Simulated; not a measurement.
# Ru4Ge4Lu4, r2SCAN +U: a self-consistent calculation at fixed positions

Program: an electronic-structure code (development build), plane waves with its own PAW datasets. The cell matches entry 1521568 of the Crystallography Open Database, at 0.988 times its volume per atom.

## Input

Lengths are in Å, energies in eV and positions fractional. Keys for the starting density, mixing and convergence are left out.

```yaml
crystal:
  lattice:
    - [6.842495, 0.0, 0.0]
    - [0.0, 4.241331, 0.0]
    - [0.0, 0.0, 7.274694]
  atoms:
    - { symbol: Ru, position: [0.158, 0.25, 0.562] }
    - { symbol: Ru, position: [0.342, 0.75, 0.062] }
    - { symbol: Ru, position: [0.658, 0.25, 0.938] }
    - { symbol: Ru, position: [0.842, 0.75, 0.438] }
    - { symbol: Ge, position: [0.794, 0.25, 0.612] }
    - { symbol: Ge, position: [0.706, 0.75, 0.112] }
    - { symbol: Ge, position: [0.294, 0.25, 0.888] }
    - { symbol: Ge, position: [0.206, 0.75, 0.388] }
    - { symbol: Lu, position: [0.495, 0.25, 0.309] }
    - { symbol: Lu, position: [0.005, 0.75, 0.809] }
    - { symbol: Lu, position: [0.995, 0.25, 0.191] }
    - { symbol: Lu, position: [0.505, 0.75, 0.691] }
kpoints:
  mp_grid: { grid: [3, 4, 3], shift: [0.0, 0.5, 0.0] }
magnetization:
  spin_polarized: false
scf:
  occupations: { method: fermi_dirac }
  lower_state_search: "off"
hamiltonian:
  pseudopotentials: { kind: paw }
  xc: r2scan
  hubbard: { projectors: atomic, sites: [{ species: Ru, l: d, u_eff: 2.21 }] }
basis:
  ecutwfc: 500
```

## Result

- Free energy: -99752.8920 eV per cell, -8312.7410 eV per atom (its zero depends on the PAW datasets)
- Energy extrapolated to zero smearing: -99752.7484 eV per cell
- Valence electrons: 220
- k-points at the start of the run: 8
- Spin: not polarised

Electrons near each atom are the smooth valence density's integral over a sphere (radii in Å: Ru 1.40, Ge 1.40, Lu 1.40). The spheres may overlap, only waves up to 11 Å⁻¹ are summed, and the values aren't ionic charges.

| Atom | Electrons |
|---|---|
| Ru 1 | 15.46 |
| Ru 2 | 15.46 |
| Ru 3 | 15.46 |
| Ru 4 | 15.46 |
| Ge 5 | 13.37 |
| Ge 6 | 13.37 |
| Ge 7 | 13.37 |
| Ge 8 | 13.37 |
| Lu 9 | 22.92 |
| Lu 10 | 22.92 |
| Lu 11 | 22.92 |
| Lu 12 | 22.92 |

Eigenvalues of the Hubbard occupation matrices (for one spin):

- Ru 1 4d: 0.79 0.86 0.87 0.87 0.89
- Ru 2 4d: 0.79 0.86 0.87 0.87 0.89
- Ru 3 4d: 0.79 0.86 0.87 0.87 0.89
- Ru 4 4d: 0.79 0.86 0.87 0.87 0.89

Long-wave Fourier components of the smooth valence density, as its integral over the cell times exp(-iG·r), in electrons:

| h k l | d, Å | Re | Im |
|---|---|---|---|
| 1 0 1 | 4.984 | -5.97 | 0.00 |
| 1 0 -1 | 4.984 | -5.97 | 0.00 |
| 0 1 1 | 3.664 | -25.9 | 0.00 |
| 0 1 -1 | 3.664 | 25.9 | 0.00 |
| 0 0 2 | 3.637 | -16.8 | 0.00 |
| 2 0 0 | 3.421 | 20.5 | 0.00 |
| 1 1 1 | 3.230 | 3.51 | 0.00 |
| 1 1 -1 | 3.230 | 3.51 | 0.00 |
| 1 -1 1 | 3.230 | -3.51 | 0.00 |
| 1 -1 -1 | 3.230 | -3.51 | 0.00 |
| 1 0 2 | 3.212 | 15.4 | 0.00 |
| 1 0 -2 | 3.212 | -15.4 | 0.00 |
| 2 0 1 | 3.096 | 4.59 | 0.00 |
| 2 0 -1 | 3.096 | -4.59 | 0.00 |

This state isn't known to be the ground state.
